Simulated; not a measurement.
# As2K6Ga, revPBE: a self-consistent calculation at fixed positions

Program: an electronic-structure code (development build), plane waves with its own PAW datasets. The cell is a crystal's, with a point defect. It was generated, and needn't be a real material.

## Input

Lengths are in Å, energies in eV and positions fractional. Keys for the starting density, mixing and convergence are left out.

```yaml
crystal:
  lattice:
    - [5.966663, -0.001173, -0.006018]
    - [-2.984348, 5.167327, 0.005004]
    - [-0.01064, 0.004072, 10.546541]
  atoms:
    - { symbol: As, position: [0.349454, 0.666122, 0.257491] }
    - { symbol: As, position: [0.674377, 0.339032, 0.757479] }
    - { symbol: K, position: [0.003219, 0.010393, 0.250004] }
    - { symbol: K, position: [0.011781, 0.017377, 0.759026] }
    - { symbol: K, position: [0.360281, 0.703714, 0.584781] }
    - { symbol: K, position: [0.671267, 0.333727, 0.075105] }
    - { symbol: K, position: [0.304529, 0.639967, 0.916729] }
    - { symbol: K, position: [0.660543, 0.353135, 0.424616] }
    - { symbol: Ga, position: [0.10581, 0.194537, 0.02954] }
kpoints:
  mp_grid: { grid: [4, 4, 2], shift: [0.0, 0.0, 0.0] }
magnetization:
  spin_polarized: false
scf:
  occupations: { method: fermi_dirac }
  lower_state_search: "off"
hamiltonian:
  pseudopotentials: { kind: paw }
  xc: revpbe
basis:
  ecutwfc: 420
```

## Result

- Free energy: -22752.1301 eV per cell, -2528.0145 eV per atom (its zero depends on the PAW datasets)
- Energy extrapolated to zero smearing: -22752.0571 eV per cell
- Valence electrons: 97
- k-points at the start of the run: 20
- Spin: not polarised

Electrons near each atom are the smooth valence density's integral over a sphere (radii in Å: As 1.40, K 1.40, Ga 1.40). The spheres may overlap, only waves up to 11 Å⁻¹ are summed, and the values aren't ionic charges.

| Atom | Electrons |
|---|---|
| As 1 | 13.79 |
| As 2 | 13.83 |
| K 3 | 7.94 |
| K 4 | 7.86 |
| K 5 | 7.83 |
| K 6 | 7.89 |
| K 7 | 7.91 |
| K 8 | 7.83 |
| Ga 9 | 11.85 |

Long-wave Fourier components of the smooth valence density, as its integral over the cell times exp(-iG·r), in electrons:

| h k l | d, Å | Re | Im |
|---|---|---|---|
| 0 0 1 | 10.546 | 12.9 | -1.50 |
| 0 0 2 | 5.273 | -14.7 | -0.92 |
| 1 -1 0 | 5.168 | -2.15 | 6.52 |
| 0 1 0 | 5.167 | -10.1 | -11.3 |
| 1 0 0 | 5.166 | -4.78 | -6.44 |
| 1 -1 -1 | 4.645 | -3.87 | 9.28 |
| 1 0 -1 | 4.642 | 22.5 | -6.23 |
| 0 1 1 | 4.641 | 11.9 | -13.5 |
| 0 1 -1 | 4.638 | -6.53 | -11.9 |
| 1 0 1 | 4.637 | -0.48 | -6.67 |
| 1 -1 1 | 4.637 | 21.2 | 1.33 |
| 1 -1 -2 | 3.695 | -1.70 | 4.91 |
| 1 0 -2 | 3.693 | 2.35 | -3.16 |
| 0 1 2 | 3.692 | -6.05 | -12.8 |

This state isn't known to be the ground state.
